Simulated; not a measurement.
# Co4Ti2Sn2, a composed functional: a self-consistent calculation at fixed positions

Program: an electronic-structure code (development build), plane waves with its own PAW datasets. The cell is a slab in vacuum. It was generated, and needn't be a real material.

## Input

Lengths are in Å, energies in eV and positions fractional. Keys for the starting density, mixing and convergence are left out.

```yaml
crystal:
  lattice:
    - [4.432533, 0.0, 0.0]
    - [2.197033, 3.843069, 0.0]
    - [0.0, 0.0, 23.31980689]
  atoms:
    - { symbol: Co, position: [0.482674, 0.452563, 0.43459833] }
    - { symbol: Co, position: [0.83959, 0.751649, 0.59049934] }
    - { symbol: Co, position: [0.852154, 0.740166, 0.36449702] }
    - { symbol: Co, position: [0.168252, 0.143422, 0.52513336] }
    - { symbol: Ti, position: [0.828234, 0.776359, 0.48017658] }
    - { symbol: Ti, position: [0.156388, 0.156524, 0.63550299] }
    - { symbol: Sn, position: [0.123791, 0.003567, 0.39300127] }
    - { symbol: Sn, position: [0.395854, 0.520937, 0.56688471] }
kpoints:
  mp_grid: { grid: [5, 5, 1], shift: [0.0, 0.5, 0.0] }
magnetization:
  spin_polarized: false
scf:
  occupations: { method: fermi_dirac }
  lower_state_search: "off"
hamiltonian:
  pseudopotentials: { kind: paw }
  xc:
    exchange: { pbe: { weight: 1.0, kappa: 1.08, mu: 0.2793 } }
    correlation: { pbe: { weight: 1.0, beta: 0.0332 } }
efield:
  axis: 3
  dipole_correction: true
basis:
  ecutwfc: 420
```

## Result

- Free energy: -37886.6086 eV per cell, -4735.8261 eV per atom (its zero depends on the PAW datasets)
- Energy extrapolated to zero smearing: -37886.4418 eV per cell
- Valence electrons: 120
- k-points at the start of the run: 13
- Spin: not polarised

Electrons near each atom are the smooth valence density's integral over a sphere (radii in Å: Co 1.39, Ti 1.40, Sn 1.40). The spheres may overlap, only waves up to 11 Å⁻¹ are summed, and the values aren't ionic charges.

| Atom | Electrons |
|---|---|
| Co 1 | 16.56 |
| Co 2 | 16.89 |
| Co 3 | 16.57 |
| Co 4 | 16.63 |
| Ti 5 | 10.79 |
| Ti 6 | 10.66 |
| Sn 7 | 12.61 |
| Sn 8 | 12.62 |

Long-wave Fourier components of the smooth valence density, as its integral over the cell times exp(-iG·r), in electrons:

| h k l | d, Å | Re | Im |
|---|---|---|---|
| 0 0 1 | 23.320 | -101 | -3.24 |
| 0 0 2 | 11.660 | 53.6 | 2.89 |
| 0 0 3 | 7.773 | -3.63 | 1.97 |
| 0 0 4 | 5.830 | -26.7 | -8.69 |
| 0 0 5 | 4.664 | 30.1 | 12.8 |
| 0 0 6 | 3.887 | -15.7 | -11.3 |
| 1 0 0 | 3.848 | 16.9 | -2.96 |
| 0 1 0 | 3.843 | 0.71 | 15.5 |
| 1 1 0 | 3.832 | -10.7 | 3.28 |
| 1 0 1 | 3.797 | -3.80 | 3.97 |
| 1 0 -1 | 3.797 | -19.0 | 4.04 |
| 0 1 1 | 3.792 | 9.44 | -10.4 |
| 0 1 -1 | 3.792 | -7.68 | -11.9 |
| 1 1 1 | 3.781 | 13.0 | -8.81 |

This state isn't known to be the ground state.
